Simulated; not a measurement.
# NdSe, B3LYP: a self-consistent calculation at fixed positions

Program: an electronic-structure code (development build), plane waves with its own PAW datasets. The cell matches entry 9008691 of the Crystallography Open Database, at 1.000 times its volume per atom.

## Input

Lengths are in Å, energies in eV and positions fractional. Keys for the starting density, mixing and convergence are left out.

```yaml
crystal:
  lattice:
    - [0.0, 2.89440377, 2.89440377]
    - [2.89440377, 0.0, 2.89440377]
    - [2.89440377, 2.89440377, 0.0]
  atoms:
    - { symbol: Nd, position: [0.0, 0.0, 0.0], spin: 3.0 }
    - { symbol: Se, position: [0.5, 0.5, 0.5] }
kpoints:
  mp_grid: { grid: [3, 3, 3], shift: [0, 0, 0] }
magnetization:
  spin_polarized: true
scf:
  occupations: { method: fermi_dirac }
hamiltonian:
  pseudopotentials: { kind: paw }
  xc: b3lyp
basis:
  ecutwfc: 420
```

## Result

The hybrid ran on the mesh above. Its free energy and density were then corrected to a 5×5×5 mesh, by adding the change that a BLYP run showed between the two meshes.

- Free energy: -12828.3763 eV per cell, -6414.1881 eV per atom (its zero depends on the PAW datasets)
- Valence electrons: 30
- Spin: collinear
- Total spin moment of the cell: about 3.5 μB

Electrons near each atom are the smooth valence density's integral over a sphere (radii in Å: Nd 1.40, Se 1.40). The spheres may overlap, only waves up to 11 Å⁻¹ are summed, and the values aren't ionic charges. The spin moments are the program's own, from other spheres that don't overlap.

| Atom | Electrons | Spin moment, μB |
|---|---|---|
| Nd 1 | 11.55 | 3.24 |
| Se 2 | 15.32 | -0.01 |

Long-wave Fourier components of the smooth valence density, as its integral over the cell times exp(-iG·r), in electrons:

| h k l | d, Å | Re | Im |
|---|---|---|---|
| 0 0 1 | 3.342 | -4.30 | 0.00 |
| 0 1 0 | 3.342 | -4.30 | 0.00 |
| 1 0 0 | 3.342 | -4.27 | 0.00 |
| 1 1 1 | 3.342 | -4.30 | 0.00 |
| 0 1 1 | 2.894 | 16.9 | 0.00 |
| 1 0 1 | 2.894 | 16.9 | 0.00 |
| 1 1 0 | 2.894 | 16.9 | 0.00 |
| 0 1 -1 | 2.047 | 11.3 | 0.00 |
| 1 0 -1 | 2.047 | 11.3 | 0.00 |
| 1 1 2 | 2.047 | 11.3 | 0.00 |
| 1 2 1 | 2.047 | 11.3 | 0.00 |
| 1 -1 0 | 2.047 | 11.3 | 0.00 |
| 2 1 1 | 2.047 | 11.3 | 0.00 |
| 0 1 2 | 1.745 | -4.57 | 0.00 |

This state isn't known to be the ground state. A hybrid can settle in a wrong state on a partly filled d or f shell, so these values are doubtful.
